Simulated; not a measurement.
# LuCu5, a composed functional: a self-consistent calculation at fixed positions

Program: an electronic-structure code (development build), plane waves with its own PAW datasets. The cell is a known structure type with other elements put in, at an estimated volume. It was generated, and needn't be a real material.

## Input

Lengths are in Å, energies in eV and positions fractional. Keys for the starting density, mixing and convergence are left out.

```yaml
crystal:
  lattice:
    - [0.0, 3.329684, 3.329684]
    - [3.329684, 0.0, 3.329684]
    - [3.329684, 3.329684, 0.0]
  atoms:
    - { symbol: Lu, position: [0.0, 0.0, 0.0] }
    - { symbol: Cu, position: [0.625, 0.625, 0.625] }
    - { symbol: Cu, position: [0.125, 0.625, 0.625] }
    - { symbol: Cu, position: [0.625, 0.625, 0.125] }
    - { symbol: Cu, position: [0.625, 0.125, 0.625] }
    - { symbol: Cu, position: [0.25, 0.25, 0.25] }
kpoints:
  mp_grid: { grid: [5, 5, 5], shift: [0.0, 0.0, 0.0] }
magnetization:
  spin_polarized: false
scf:
  occupations: { method: fermi_dirac }
  lower_state_search: "off"
hamiltonian:
  pseudopotentials: { kind: paw }
  xc: { exchange: { rpw86: 0.42, rpbe: 0.58 }, correlation: pbe }
basis:
  ecutwfc: 420
```

## Result

- Free energy: -47969.3844 eV per cell, -7994.8974 eV per atom (its zero depends on the PAW datasets)
- Energy extrapolated to zero smearing: -47969.3037 eV per cell
- Valence electrons: 120
- k-points at the start of the run: 10
- Spin: not polarised

Electrons near each atom are the smooth valence density's integral over a sphere (radii in Å: Lu 1.40, Cu 1.40). The spheres may overlap, only waves up to 11 Å⁻¹ are summed, and the values aren't ionic charges.

| Atom | Electrons |
|---|---|
| Lu 1 | 23.11 |
| Cu 2 | 19.03 |
| Cu 3 | 19.03 |
| Cu 4 | 19.03 |
| Cu 5 | 19.03 |
| Cu 6 | 18.54 |

Long-wave Fourier components of the smooth valence density, as its integral over the cell times exp(-iG·r), in electrons:

| h k l | d, Å | Re | Im |
|---|---|---|---|
| 0 0 1 | 3.845 | -3.14 | 6.63 |
| 0 1 0 | 3.845 | -3.14 | 6.63 |
| 1 0 0 | 3.845 | -3.14 | 6.63 |
| 1 1 1 | 3.845 | -3.14 | -6.63 |
| 0 1 1 | 3.330 | 2.98 | 0.00 |
| 1 0 1 | 3.330 | 2.98 | 0.00 |
| 1 1 0 | 3.330 | 2.98 | 0.00 |
| 0 1 -1 | 2.354 | 27.3 | 0.00 |
| 1 0 -1 | 2.354 | 27.3 | 0.00 |
| 1 1 2 | 2.354 | 27.3 | 0.00 |
| 1 2 1 | 2.354 | 27.3 | 0.00 |
| 1 -1 0 | 2.354 | 27.3 | 0.00 |
| 2 1 1 | 2.354 | 27.3 | 0.00 |
| 0 1 2 | 2.008 | 28.6 | 27.4 |

This state isn't known to be the ground state.
